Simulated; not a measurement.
# Ag6As8, r2SCAN: a self-consistent calculation at fixed positions

Program: an electronic-structure code (development build), plane waves with its own PAW datasets. The cell is a known structure type with other elements put in, then strained and with its atoms displaced. It was generated, and needn't be a real material.

## Input

Lengths are in Å, energies in eV and positions fractional. Keys for the starting density, mixing and convergence are left out.

```yaml
crystal:
  lattice:
    - [-4.904908, 4.723357, 4.622083]
    - [4.763071, -4.749795, 4.506684]
    - [4.742105, 4.586992, -4.648521]
  atoms:
    - { symbol: Ag, position: [0.257347, 0.752904, 0.502328] }
    - { symbol: Ag, position: [0.746334, 0.251351, 0.497302] }
    - { symbol: Ag, position: [0.490798, 0.248924, 0.747286] }
    - { symbol: Ag, position: [0.492499, 0.747081, 0.241115] }
    - { symbol: Ag, position: [0.243454, 0.497195, 0.747288] }
    - { symbol: Ag, position: [0.744351, 0.488515, 0.248815] }
    - { symbol: As, position: [0.380407, 0.379311, 0.377968] }
    - { symbol: As, position: [0.36913, 0.988516, 0.987846] }
    - { symbol: As, position: [0.997021, 0.997903, 0.60863] }
    - { symbol: As, position: [1.0e-05, 0.393497, 0.001569] }
    - { symbol: As, position: [0.618432, 0.998704, 0.995191] }
    - { symbol: As, position: [0.6235, 0.626741, 0.618746] }
    - { symbol: As, position: [0.997563, 0.616881, 0.998865] }
    - { symbol: As, position: [0.998792, 0.994746, 0.386097] }
kpoints:
  mp_grid: { grid: [3, 3, 3], shift: [0.0, 0.0, 0.5] }
magnetization:
  spin_polarized: false
scf:
  occupations: { method: gaussian, width: 0.1559 }
  lower_state_search: "off"
hamiltonian:
  pseudopotentials: { kind: paw }
  xc: r2scan
basis:
  ecutwfc: 500
```

## Result

- Free energy: -84521.8783 eV per cell, -6037.2770 eV per atom (its zero depends on the PAW datasets)
- Energy extrapolated to zero smearing: -84521.8480 eV per cell
- Valence electrons: 234
- k-points at the start of the run: 14
- Spin: not polarised

Electrons near each atom are the smooth valence density's integral over a sphere (radii in Å: Ag 1.40, As 1.40). The spheres may overlap, only waves up to 11 Å⁻¹ are summed, and the values aren't ionic charges.

| Atom | Electrons |
|---|---|
| Ag 1 | 17.80 |
| Ag 2 | 17.80 |
| Ag 3 | 17.80 |
| Ag 4 | 17.80 |
| Ag 5 | 17.80 |
| Ag 6 | 17.80 |
| As 7 | 14.46 |
| As 8 | 14.25 |
| As 9 | 14.99 |
| As 10 | 14.84 |
| As 11 | 14.25 |
| As 12 | 14.46 |
| As 13 | 14.84 |
| As 14 | 14.99 |

Long-wave Fourier components of the smooth valence density, as its integral over the cell times exp(-iG·r), in electrons:

| h k l | d, Å | Re | Im |
|---|---|---|---|
| 1 -1 0 | 6.766 | -21.4 | -0.94 |
| 1 0 -1 | 6.683 | -20.8 | -0.95 |
| 0 1 -1 | 6.537 | -20.2 | 0.21 |
| 0 0 1 | 6.535 | -20.2 | 0.84 |
| 1 0 0 | 6.495 | -20.0 | -1.74 |
| 0 1 0 | 6.482 | -20.2 | 1.19 |
| 1 -1 -1 | 4.749 | -42.5 | 0.10 |
| 1 -1 1 | 4.653 | -42.2 | 0.24 |
| 1 1 -1 | 4.563 | -41.0 | 4.31 |
| 2 -1 -1 | 3.920 | 18.4 | 0.66 |
| 2 -1 0 | 3.854 | 20.4 | 0.23 |
| 1 -2 0 | 3.846 | 24.9 | 0.51 |
| 1 0 -2 | 3.837 | 22.3 | 1.27 |
| 1 -2 1 | 3.832 | 19.5 | 0.01 |

This state isn't known to be the ground state.
